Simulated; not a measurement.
# Ca2Ir2O6, r2SCAN: a self-consistent calculation at fixed positions

Program: an electronic-structure code (development build), plane waves with its own PAW datasets. The cell matches entry 9010359 of the Crystallography Open Database, at 0.982 times its volume per atom.

## Input

Lengths are in Å, energies in eV and positions fractional. Keys for the starting density, mixing and convergence are left out.

```yaml
crystal:
  lattice:
    - [1.55750134, 4.90716523, 0.0]
    - [1.55750134, -4.90716523, 0.0]
    - [0.0, 0.0, -7.24983209]
  atoms:
    - { symbol: Ca, position: [0.25028, 0.74972, 0.013] }
    - { symbol: Ca, position: [0.74972, 0.25028, 0.513] }
    - { symbol: Ir, position: [0.0002, 0.9998, 0.761] }
    - { symbol: Ir, position: [0.9998, 0.0002, 0.261] }
    - { symbol: O, position: [0.92547, 0.07453, 0.00793] }
    - { symbol: O, position: [0.07453, 0.92547, 0.50793] }
    - { symbol: O, position: [0.62873, 0.37127, 0.80835] }
    - { symbol: O, position: [0.37127, 0.62873, 0.30835] }
    - { symbol: O, position: [0.62505, 0.37495, 0.20729] }
    - { symbol: O, position: [0.37495, 0.62505, 0.70729] }
kpoints:
  mp_grid: { grid: [6, 6, 3], shift: [0.5, 0.5, 0.0] }
magnetization:
  spin_polarized: false
scf:
  occupations: { method: fermi_dirac, width: 0.0333 }
hamiltonian:
  pseudopotentials: { kind: paw }
  xc: r2scan
basis:
  ecutwfc: 500
```

## Result

- Free energy: -30955.4967 eV per cell, -3095.5497 eV per atom (its zero depends on the PAW datasets)
- Energy extrapolated to zero smearing: -30955.4804 eV per cell
- Valence electrons: 90
- k-points at the start of the run: 24
- Spin: not polarised

Electrons near each atom are the smooth valence density's integral over a sphere (radii in Å: Ca 1.40, Ir 1.40, O 0.95). The spheres may overlap, only waves up to 11 Å⁻¹ are summed, and the values aren't ionic charges.

| Atom | Electrons |
|---|---|
| Ca 1 | 8.63 |
| Ca 2 | 8.63 |
| Ir 3 | 16.56 |
| Ir 4 | 16.56 |
| O 5 | 5.82 |
| O 6 | 5.82 |
| O 7 | 5.75 |
| O 8 | 5.75 |
| O 9 | 5.76 |
| O 10 | 5.76 |

Long-wave Fourier components of the smooth valence density, as its integral over the cell times exp(-iG·r), in electrons:

| h k l | d, Å | Re | Im |
|---|---|---|---|
| 1 -1 0 | 4.907 | 17.5 | 0.00 |
| 1 -1 1 | 4.064 | 0.15 | 1.86 |
| 1 -1 -1 | 4.064 | -0.15 | 1.86 |
| 0 0 2 | 3.625 | -15.8 | 1.61 |
| 0 1 0 | 2.969 | 14.9 | 0.00 |
| 1 0 0 | 2.969 | 14.9 | 0.00 |
| 1 -1 2 | 2.916 | -24.1 | 3.61 |
| 1 -1 -2 | 2.916 | -24.1 | -3.61 |
| 0 1 1 | 2.748 | 0.59 | 2.80 |
| 0 1 -1 | 2.748 | -0.59 | 2.80 |
| 1 0 1 | 2.748 | -0.59 | -2.80 |
| 1 0 -1 | 2.748 | 0.59 | -2.80 |
| 2 -2 0 | 2.454 | 7.19 | 0.00 |
| 2 -2 1 | 2.324 | -0.22 | 6.98 |

This state isn't known to be the ground state.
